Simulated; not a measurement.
# PNd, a composed functional: a self-consistent calculation at fixed positions

Program: an electronic-structure code (development build), plane waves with its own PAW datasets. The cell is a known structure type with other elements put in, at an estimated volume. It was generated, and needn't be a real material.

## Input

Lengths are in Å, energies in eV and positions fractional. Keys for the starting density, mixing and convergence are left out.

```yaml
crystal:
  lattice:
    - [0.0, 2.868567, 2.868567]
    - [2.868567, 0.0, 2.868567]
    - [2.868567, 2.868567, 0.0]
  atoms:
    - { symbol: P, position: [0.5, 0.5, 0.5] }
    - { symbol: Nd, position: [0.0, 0.0, 0.0] }
kpoints:
  mp_grid: { grid: [5, 5, 5], shift: [0.0, 0.0, 0.0] }
magnetization:
  spin_polarized: false
scf:
  occupations: { method: fermi_dirac }
  lower_state_search: "off"
hamiltonian:
  pseudopotentials: { kind: paw }
  xc: { exchange: rpbe, correlation: none }
basis:
  ecutwfc: 420
```

## Result

- Free energy: -7993.6524 eV per cell, -3996.8262 eV per atom (its zero depends on the PAW datasets)
- Energy extrapolated to zero smearing: -7993.3584 eV per cell
- Valence electrons: 19
- k-points at the start of the run: 10
- Spin: not polarised

Electrons near each atom are the smooth valence density's integral over a sphere (radii in Å: P 1.39, Nd 1.40). The spheres may overlap, only waves up to 11 Å⁻¹ are summed, and the values aren't ionic charges.

| Atom | Electrons |
|---|---|
| P 1 | 4.68 |
| Nd 2 | 11.54 |

Long-wave Fourier components of the smooth valence density, as its integral over the cell times exp(-iG·r), in electrons:

| h k l | d, Å | Re | Im |
|---|---|---|---|
| 0 0 1 | 3.312 | 5.04 | 0.00 |
| 0 1 0 | 3.312 | 5.04 | 0.00 |
| 1 0 0 | 3.312 | 5.04 | 0.00 |
| 1 1 1 | 3.312 | 5.04 | 0.00 |
| 0 1 1 | 2.869 | 7.82 | 0.00 |
| 1 0 1 | 2.869 | 7.82 | 0.00 |
| 1 1 0 | 2.869 | 7.82 | 0.00 |
| 0 1 -1 | 2.028 | 3.57 | 0.00 |
| 1 0 -1 | 2.028 | 3.57 | 0.00 |
| 1 1 2 | 2.028 | 3.57 | 0.00 |
| 1 2 1 | 2.028 | 3.57 | 0.00 |
| 1 -1 0 | 2.028 | 3.57 | 0.00 |
| 2 1 1 | 2.028 | 3.57 | 0.00 |
| 0 1 2 | 1.730 | 2.07 | 0.00 |

A later search on this cell and these settings reached a lower state, so the state above isn't the ground state.
